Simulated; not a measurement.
# Li2Br4Cs2, r2SCAN: a self-consistent calculation at fixed positions

Program: an electronic-structure code (development build), plane waves with its own PAW datasets. The cell is a known structure type with other elements put in, at an estimated volume. It was generated, and needn't be a real material.

## Input

Lengths are in Å, energies in eV and positions fractional. Keys for the starting density, mixing and convergence are left out.

```yaml
crystal:
  lattice:
    - [0.0, 4.452413, 0.0]
    - [7.713163, -2.226207, 0.0]
    - [0.0, 0.0, -7.809067]
  atoms:
    - { symbol: Li, position: [0.1029, 0.2058, 0.25] }
    - { symbol: Li, position: [0.8971, 0.7942, 0.75] }
    - { symbol: Br, position: [0.0, 0.0, 0.0] }
    - { symbol: Br, position: [0.0, 0.0, 0.5] }
    - { symbol: Br, position: [0.3038, 0.6076, 0.75] }
    - { symbol: Br, position: [0.6962, 0.3924, 0.25] }
    - { symbol: Cs, position: [0.6271, 0.2542, 0.75] }
    - { symbol: Cs, position: [0.3729, 0.7458, 0.25] }
kpoints:
  mp_grid: { grid: [4, 3, 3], shift: [0.0, 0.0, 0.5] }
magnetization:
  spin_polarized: false
scf:
  occupations: { method: fermi_dirac, width: 0.023 }
  lower_state_search: "off"
hamiltonian:
  pseudopotentials: { kind: paw }
  xc: r2scan
basis:
  ecutwfc: 500
```

## Result

- Free energy: -22968.6145 eV per cell, -2871.0768 eV per atom (its zero depends on the PAW datasets)
- Energy extrapolated to zero smearing: -22968.6145 eV per cell
- Valence electrons: 52
- k-points at the start of the run: 14
- Spin: not polarised

Electrons near each atom are the smooth valence density's integral over a sphere (radii in Å: Li 1.40, Br 1.40, Cs 1.40). The spheres may overlap, only waves up to 11 Å⁻¹ are summed, and the values aren't ionic charges.

| Atom | Electrons |
|---|---|
| Li 1 | 2.63 |
| Li 2 | 2.63 |
| Br 3 | 6.16 |
| Br 4 | 6.16 |
| Br 5 | 6.12 |
| Br 6 | 6.12 |
| Cs 7 | 6.70 |
| Cs 8 | 6.70 |

Long-wave Fourier components of the smooth valence density, as the integral over the cell of the density times exp(-iG·r), in electrons:

| h k l | d, Å | Re | Im |
|---|---|---|---|
| 0 1 0 | 7.713 | 3.79 | 0.00 |
| 0 1 1 | 5.488 | 0.92 | 0.00 |
| 0 1 -1 | 5.488 | -0.92 | 0.00 |
| 1 0 0 | 4.278 | 2.56 | 0.00 |
| 1 -1 0 | 4.278 | 2.56 | 0.00 |
| 0 0 2 | 3.905 | -13.1 | 0.00 |
| 0 2 0 | 3.857 | -2.09 | 0.00 |
| 1 0 1 | 3.752 | -0.88 | 0.00 |
| 1 0 -1 | 3.752 | 0.88 | 0.00 |
| 1 -1 1 | 3.752 | 0.88 | 0.00 |
| 1 -1 -1 | 3.752 | -0.88 | 0.00 |
| 0 1 2 | 3.484 | 12.3 | 0.00 |
| 0 1 -2 | 3.484 | 12.3 | 0.00 |
| 0 2 1 | 3.458 | 4.71 | 0.00 |

This state isn't known to be the ground state.
